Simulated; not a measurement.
# PbLa2, PBE: a self-consistent calculation at fixed positions

Program: an electronic-structure code (development build), plane waves with its own PAW datasets. The system is an isolated atom, molecule or cluster in a periodic box.

## Input

Lengths are in Å, energies in eV and positions fractional. Keys for the starting density, mixing and convergence are left out.

```yaml
crystal:
  lattice:
    - [10.886552, 0.0, 0.0]
    - [0.0, 11.61401, 0.0]
    - [0.0, 0.0, 11.491867]
  atoms:
    - { symbol: Pb, position: [0.404655348, 0.365850686, 0.549803941] }
    - { symbol: La, position: [0.609702543, 0.495204591, 0.369739186] }
    - { symbol: La, position: [0.390297457, 0.634149314, 0.630260814] }
kpoints:
  mp_grid: { grid: [1, 1, 1], shift: [0.0, 0.0, 0.0] }
magnetization:
  spin_polarized: false
scf:
  occupations: { method: fermi_dirac }
  lower_state_search: "off"
hamiltonian:
  pseudopotentials: { kind: paw }
  xc: pbe
basis:
  ecutwfc: 420
```

## Result

- Free energy: -24400.2396 eV per cell, -8133.4132 eV per atom (its zero depends on the PAW datasets)
- Energy extrapolated to zero smearing: -24400.0514 eV per cell
- Valence electrons: 36
- k-points at the start of the run: 1
- Spin: not polarised

Electrons near each atom are the smooth valence density's integral over a sphere (radii in Å: Pb 1.40, La 1.40). The spheres may overlap, only waves up to 11 Å⁻¹ are summed, and the values aren't ionic charges.

| Atom | Electrons |
|---|---|
| Pb 1 | 11.97 |
| La 2 | 8.12 |
| La 3 | 8.13 |

Long-wave Fourier components of the smooth valence density, as its integral over the cell times exp(-iG·r), in electrons:

| h k l | d, Å | Re | Im |
|---|---|---|---|
| 0 1 0 | 11.614 | -25.6 | -3.09 |
| 0 0 1 | 11.492 | -26.6 | 4.18 |
| 1 0 0 | 10.887 | -26.4 | -7.62 |
| 0 1 1 | 8.169 | 16.6 | 4.09 |
| 0 1 -1 | 8.169 | 20.8 | 5.14 |
| 1 1 0 | 7.943 | 17.7 | 5.90 |
| 1 -1 0 | 7.943 | 19.8 | 0.14 |
| 1 0 1 | 7.903 | 30.3 | 3.61 |
| 1 0 -1 | 7.903 | 9.45 | 10.1 |
| 1 1 1 | 6.534 | -18.3 | -5.39 |
| 1 1 -1 | 6.534 | -5.36 | -8.84 |
| 1 -1 1 | 6.534 | -25.1 | 0.04 |
| 1 -1 -1 | 6.534 | -7.03 | 1.28 |
| 0 2 0 | 5.807 | 5.82 | 4.30 |

This state isn't known to be the ground state.
